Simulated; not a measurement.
# Fe2Cl4, r2SCAN +U: a self-consistent calculation at fixed positions

Program: an electronic-structure code (development build), plane waves with its own PAW datasets. The cell is a slab in vacuum. It was generated, and needn't be a real material.

## Input

Lengths are in Å, energies in eV and positions fractional. Keys for the starting density, mixing and convergence are left out.

```yaml
crystal:
  lattice:
    - [6.519408, 0.0, 0.0]
    - [0.017928, -3.684589, 0.0]
    - [0.0, 0.0, 21.16475994]
  atoms:
    - { symbol: Fe, position: [0.918828, 0.682222, 0.43021368], spin: 4.0 }
    - { symbol: Fe, position: [0.757238, 0.188275, 0.57188747], spin: -4.0 }
    - { symbol: Cl, position: [0.649316, 0.242701, 0.45015219] }
    - { symbol: Cl, position: [0.487403, 0.673569, 0.59838902] }
    - { symbol: Cl, position: [0.183645, 0.257754, 0.40161098] }
    - { symbol: Cl, position: [0.003492, 0.698448, 0.55159164] }
kpoints:
  mp_grid: { grid: [3, 5, 1], shift: [0.5, 0.0, 0.0] }
magnetization:
  spin_polarized: true
scf:
  occupations: { method: fermi_dirac }
hamiltonian:
  pseudopotentials: { kind: paw }
  xc: r2scan
  hubbard:
    projectors: all-electron-ortho-atomic
    sites: [{ species: Fe, l: d, u_eff: 6.99 }]
efield:
  axis: 3
  dipole_correction: true
  amplitude: -0.171
basis:
  ecutwfc: 500
```

## Result

- Free energy: -13309.1144 eV per cell, -2218.1857 eV per atom (its zero depends on the PAW datasets)
- Energy extrapolated to zero smearing: -13309.1144 eV per cell
- Valence electrons: 60
- k-points at the start of the run: 8
- Spin: collinear
- Total spin moment of the cell: about 0.0 μB

Electrons near each atom are the smooth valence density's integral over a sphere (radii in Å: Fe 1.40, Cl 1.28). The spheres may overlap, only waves up to 11 Å⁻¹ are summed, and the values aren't ionic charges. The spin moments are the program's own, from other spheres that don't overlap.

| Atom | Electrons | Spin moment, μB |
|---|---|---|
| Fe 1 | 14.73 | 3.69 |
| Fe 2 | 14.73 | -3.71 |
| Cl 3 | 6.23 | 0.00 |
| Cl 4 | 6.20 | -0.02 |
| Cl 5 | 6.21 | 0.02 |
| Cl 6 | 6.26 | -0.01 |

Long-wave Fourier components of the smooth valence density, as the integral over the cell of the density times exp(-iG·r), in electrons:

| h k l | d, Å | Re | Im |
|---|---|---|---|
| 0 0 1 | 21.165 | -53.0 | 0.28 |
| 0 0 2 | 10.582 | 34.4 | -0.40 |
| 0 0 3 | 7.055 | -10.6 | 0.26 |
| 1 0 0 | 6.519 | 12.0 | 20.0 |
| 1 0 1 | 6.231 | -15.9 | -25.7 |
| 1 0 -1 | 6.231 | -6.51 | -11.7 |
| 1 0 2 | 5.551 | 16.5 | 26.0 |
| 1 0 -2 | 5.551 | 1.39 | 3.65 |
| 0 0 4 | 5.291 | -11.3 | 0.10 |
| 1 0 3 | 4.788 | -12.8 | -19.8 |
| 1 0 -3 | 4.788 | 2.33 | 2.45 |
| 0 0 5 | 4.233 | 25.9 | -0.56 |
| 1 0 4 | 4.108 | 5.59 | 8.28 |
| 1 0 -4 | 4.108 | -4.48 | -6.37 |

This state isn't known to be the ground state.
